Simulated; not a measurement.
# HfNi2Sn, a composed functional: a self-consistent calculation at fixed positions

Program: an electronic-structure code (development build), plane waves with its own PAW datasets. The cell matches entry 1523151 of the Crystallography Open Database, at 1.008 times its volume per atom.

## Input

Lengths are in Å, energies in eV and positions fractional. Keys for the starting density, mixing and convergence are left out.

```yaml
crystal:
  lattice:
    - [0.0, 3.12832801, 3.12832801]
    - [3.12832801, 0.0, 3.12832801]
    - [3.12832801, 3.12832801, 0.0]
  atoms:
    - { symbol: Hf, position: [0.5, 0.5, 0.5] }
    - { symbol: Ni, position: [0.25, 0.25, 0.25] }
    - { symbol: Ni, position: [0.75, 0.75, 0.75] }
    - { symbol: Sn, position: [0.0, 0.0, 0.0] }
kpoints:
  mp_grid: { grid: [3, 3, 3], shift: [0, 0, 0] }
magnetization:
  spin_polarized: false
scf:
  occupations: { method: fermi_dirac, width: 0.0172 }
hamiltonian:
  pseudopotentials: { kind: paw }
  xc: { exchange: pbe, correlation: pbe, exx: { coeff: 0.169 } }
basis:
  ecutwfc: 420
```

## Result

The hybrid ran on the mesh above. Its free energy and density were then corrected to a 5×5×5 mesh, by adding the change that a PBE run showed between the two meshes.

- Free energy: -33425.3135 eV per cell, -8356.3284 eV per atom (its zero depends on the PAW datasets)
- Valence electrons: 76
- k-points at the start of the run: 4
- Spin: not polarised

Electrons near each atom are the smooth valence density's integral over a sphere (radii in Å: Hf 1.40, Ni 1.38, Sn 1.40). The spheres may overlap, only waves up to 11 Å⁻¹ are summed, and the values aren't ionic charges.

| Atom | Electrons |
|---|---|
| Hf 1 | 23.92 |
| Ni 2 | 17.89 |
| Ni 3 | 17.89 |
| Sn 4 | 12.39 |

Long-wave Fourier components of the smooth valence density, as its integral over the cell times exp(-iG·r), in electrons:

| h k l | d, Å | Re | Im |
|---|---|---|---|
| 0 0 1 | 3.612 | -9.91 | 0.00 |
| 0 1 0 | 3.612 | -9.91 | 0.00 |
| 1 0 0 | 3.612 | -9.91 | 0.00 |
| 1 1 1 | 3.612 | -9.91 | 0.00 |
| 0 1 1 | 3.128 | -1.69 | 0.00 |
| 1 0 1 | 3.128 | -1.69 | 0.00 |
| 1 1 0 | 3.128 | -1.69 | 0.00 |
| 0 1 -1 | 2.212 | 42.2 | 0.00 |
| 1 0 -1 | 2.212 | 42.2 | 0.00 |
| 1 1 2 | 2.212 | 42.2 | 0.00 |
| 1 2 1 | 2.212 | 42.2 | 0.00 |
| 1 -1 0 | 2.212 | 42.2 | 0.00 |
| 2 1 1 | 2.212 | 42.2 | 0.00 |
| 0 1 2 | 1.887 | -6.47 | 0.00 |

This state isn't known to be the ground state.
